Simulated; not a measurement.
# SnK2Cl5Br, PBE: a self-consistent calculation at fixed positions

Program: an electronic-structure code (development build), plane waves with its own PAW datasets. The cell is a crystal's, with a point defect. It was generated, and needn't be a real material.

## Input

Lengths are in Å, energies in eV and positions fractional. Keys for the starting density, mixing and convergence are left out.

```yaml
crystal:
  lattice:
    - [-0.01339, 5.081547, 5.060129]
    - [5.094147, -0.029215, 5.075954]
    - [5.133729, 5.136955, -0.068798]
  atoms:
    - { symbol: Sn, position: [0.023443, 0.971383, 0.986894] }
    - { symbol: K, position: [0.250651, 0.254926, 0.241084] }
    - { symbol: K, position: [0.74793, 0.739714, 0.751332] }
    - { symbol: Cl, position: [0.767142, 0.254174, 0.248457] }
    - { symbol: Cl, position: [0.214653, 0.792191, 0.252636] }
    - { symbol: Cl, position: [0.259147, 0.734952, 0.747415] }
    - { symbol: Br, position: [0.727787, 0.300103, 0.771279] }
    - { symbol: Cl, position: [0.256051, 0.221904, 0.755231] }
    - { symbol: Cl, position: [0.742062, 0.766458, 0.271157] }
kpoints:
  mp_grid: { grid: [3, 3, 3], shift: [0.0, 0.0, 0.5] }
magnetization:
  spin_polarized: false
scf:
  occupations: { method: fermi_dirac, width: 0.1404 }
  lower_state_search: "off"
hamiltonian:
  pseudopotentials: { kind: paw }
  xc: pbe
basis:
  ecutwfc: 420
```

## Result

- Free energy: -17292.4737 eV per cell, -1921.3860 eV per atom (its zero depends on the PAW datasets)
- Energy extrapolated to zero smearing: -17292.4709 eV per cell
- Valence electrons: 74
- k-points at the start of the run: 14
- Spin: not polarised

Electrons near each atom are the smooth valence density's integral over a sphere (radii in Å: Sn 1.40, K 1.40, Cl 1.28, Br 1.40). The spheres may overlap, only waves up to 11 Å⁻¹ are summed, and the values aren't ionic charges.

| Atom | Electrons |
|---|---|
| Sn 1 | 12.16 |
| K 2 | 7.78 |
| K 3 | 7.79 |
| Cl 4 | 6.17 |
| Cl 5 | 6.23 |
| Cl 6 | 6.20 |
| Br 7 | 6.06 |
| Cl 8 | 6.21 |
| Cl 9 | 6.18 |

Long-wave Fourier components of the smooth valence density, as its integral over the cell times exp(-iG·r), in electrons:

| h k l | d, Å | Re | Im |
|---|---|---|---|
| 0 0 1 | 5.970 | 12.1 | 0.53 |
| 0 1 0 | 5.909 | 11.5 | 2.24 |
| 1 0 0 | 5.885 | 11.7 | -1.75 |
| 1 1 1 | 5.864 | 13.9 | 0.56 |
| 1 0 1 | 5.123 | 8.68 | -3.92 |
| 0 1 1 | 5.120 | 6.50 | -2.53 |
| 1 1 0 | 5.102 | 7.78 | -2.12 |
| 0 1 -1 | 3.645 | 12.8 | 1.71 |
| 1 0 -1 | 3.633 | 10.9 | -0.25 |
| 1 1 2 | 3.631 | 12.5 | 3.82 |
| 1 -1 0 | 3.613 | 12.8 | -6.12 |
| 1 2 1 | 3.596 | 10.4 | -0.10 |
| 2 1 1 | 3.586 | 12.6 | -0.49 |
| 1 0 2 | 3.109 | 5.95 | 0.78 |

This state isn't known to be the ground state.
